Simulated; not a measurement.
# Cu4Sm2Ge4, PBE: a self-consistent calculation at fixed positions

Program: an electronic-structure code (development build), plane waves with its own PAW datasets. The cell is a known structure type with other elements put in, at an estimated volume. It was generated, and needn't be a real material.

## Input

Lengths are in Å, energies in eV and positions fractional. Keys for the starting density, mixing and convergence are left out.

```yaml
crystal:
  lattice:
    - [0.0, 4.04991262, 0.0]
    - [8.09982525, 0.0, 0.0]
    - [2.02495631, 2.02495631, -5.23974701]
  atoms:
    - { symbol: Cu, position: [0.3823, 0.19115, 0.2354], spin: 1.0 }
    - { symbol: Cu, position: [0.3823, 0.69115, 0.2354], spin: -1.0 }
    - { symbol: Cu, position: [0.6177, 0.30885, 0.7646], spin: 1.0 }
    - { symbol: Cu, position: [0.6177, 0.80885, 0.7646], spin: -1.0 }
    - { symbol: Sm, position: [0.0, 0.0, 0.0], spin: 5.0 }
    - { symbol: Sm, position: [0.0, 0.5, 0.0], spin: -5.0 }
    - { symbol: Ge, position: [0.75, 0.125, 0.5] }
    - { symbol: Ge, position: [0.75, 0.625, 0.5] }
    - { symbol: Ge, position: [0.25, 0.375, 0.5] }
    - { symbol: Ge, position: [0.25, 0.875, 0.5] }
kpoints:
  mp_grid: { grid: [5, 3, 4], shift: [0.0, 0.0, 0.5] }
magnetization:
  spin_polarized: true
scf:
  occupations: { method: fermi_dirac, width: 0.0354 }
hamiltonian:
  pseudopotentials: { kind: paw }
  xc: pbe
basis:
  ecutwfc: 420
```

## Result

- Free energy: -60172.7929 eV per cell, -6017.2793 eV per atom (its zero depends on the PAW datasets)
- Energy extrapolated to zero smearing: -60172.7521 eV per cell
- Valence electrons: 164
- k-points at the start of the run: 30
- Spin: collinear
- Total spin moment of the cell: about 0.0 μB

Electrons near each atom are the smooth valence density's integral over a sphere (radii in Å: Cu 1.40, Sm 1.40, Ge 1.40). The spheres may overlap, only waves up to 11 Å⁻¹ are summed, and the values aren't ionic charges. The spin moments are the program's own, from other spheres that don't overlap.

| Atom | Electrons | Spin moment, μB |
|---|---|---|
| Cu 1 | 18.89 | 0.00 |
| Cu 2 | 18.89 | 0.00 |
| Cu 3 | 18.89 | 0.00 |
| Cu 4 | 18.89 | 0.00 |
| Sm 5 | 13.77 | 5.54 |
| Sm 6 | 13.77 | -5.54 |
| Ge 7 | 13.10 | -0.01 |
| Ge 8 | 13.10 | 0.01 |
| Ge 9 | 13.10 | 0.01 |
| Ge 10 | 13.10 | -0.01 |

Long-wave Fourier components of the smooth valence density, as its integral over the cell times exp(-iG·r), in electrons:

| h k l | d, Å | Re | Im |
|---|---|---|---|
| 0 0 1 | 5.240 | -16.8 | 0.00 |
| 0 2 0 | 3.778 | -26.1 | 0.00 |
| 0 2 1 | 3.778 | -26.1 | 0.00 |
| 1 0 0 | 3.778 | -26.0 | 0.00 |
| 1 0 1 | 3.778 | -26.0 | 0.00 |
| 1 2 1 | 2.864 | 35.8 | 0.00 |
| 1 -2 0 | 2.864 | 35.8 | 0.00 |
| 0 2 -1 | 2.645 | 48.3 | 0.00 |
| 0 2 2 | 2.645 | 48.3 | 0.00 |
| 1 0 2 | 2.645 | 48.3 | 0.00 |
| 1 0 -1 | 2.645 | 48.3 | 0.00 |
| 0 0 2 | 2.620 | -2.96 | 0.00 |
| 1 2 0 | 2.513 | 53.8 | 0.00 |
| 1 -2 1 | 2.513 | 53.8 | 0.00 |

This state isn't known to be the ground state. An open f shell has many self-consistent states, and a run often ends in a higher one.
